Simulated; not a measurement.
# NaScBr2, a composed functional: a self-consistent calculation at fixed positions

Program: an electronic-structure code (development build), plane waves with its own PAW datasets. The cell is a known structure type with other elements put in, at an estimated volume. It was generated, and needn't be a real material.

## Input

Lengths are in Å, energies in eV and positions fractional. Keys for the starting density, mixing and convergence are left out.

```yaml
crystal:
  lattice:
    - [4.221845, 0.0, 0.0]
    - [-2.110922, 3.656225, 0.0]
    - [-2.110922, 1.218742, 7.511727]
  atoms:
    - { symbol: Na, position: [0.0, 0.0, 0.0] }
    - { symbol: Sc, position: [0.5, 0.5, 0.5] }
    - { symbol: Br, position: [0.2401, 0.7599, 0.7203] }
    - { symbol: Br, position: [0.7599, 0.2401, 0.2797] }
kpoints:
  mp_grid: { grid: [5, 5, 3], shift: [0.0, 0.0, 0.0] }
magnetization:
  spin_polarized: false
scf:
  occupations: { method: cold, width: 0.0553 }
  lower_state_search: "off"
hamiltonian:
  pseudopotentials: { kind: paw }
  xc: { exchange: r2scan, correlation: pbe }
basis:
  ecutwfc: 500
```

## Result

- Free energy: -9218.2381 eV per cell, -2304.5595 eV per atom (its zero depends on the PAW datasets)
- Energy extrapolated to zero smearing: -9218.2386 eV per cell
- Valence electrons: 34
- k-points at the start of the run: 24
- Spin: not polarised

Electrons near each atom are the smooth valence density's integral over a sphere (radii in Å: Na 1.40, Sc 1.40, Br 1.40). The spheres may overlap, only waves up to 11 Å⁻¹ are summed, and the values aren't ionic charges.

| Atom | Electrons |
|---|---|
| Na 1 | 8.14 |
| Sc 2 | 9.38 |
| Br 3 | 6.14 |
| Br 4 | 6.14 |

Long-wave Fourier components of the smooth valence density, as its integral over the cell times exp(-iG·r), in electrons:

| h k l | d, Å | Re | Im |
|---|---|---|---|
| 0 0 1 | 7.512 | -3.75 | 0.00 |
| 0 0 2 | 3.756 | 7.12 | 0.00 |
| 0 1 0 | 3.609 | 0.30 | 0.00 |
| 1 -1 -1 | 3.609 | 0.30 | 0.00 |
| 1 0 0 | 3.609 | 0.30 | 0.00 |
| 0 1 1 | 3.478 | 6.83 | 0.00 |
| 1 -1 0 | 3.478 | 6.82 | 0.00 |
| 1 0 -1 | 3.478 | 6.83 | 0.00 |
| 0 1 -1 | 3.067 | 18.9 | 0.00 |
| 1 0 1 | 3.067 | 18.9 | 0.00 |
| 1 -1 -2 | 3.067 | 18.9 | 0.00 |
| 1 -1 1 | 2.839 | 1.95 | 0.00 |
| 0 1 2 | 2.839 | 1.96 | 0.00 |
| 1 0 -2 | 2.839 | 1.96 | 0.00 |

This state isn't known to be the ground state.
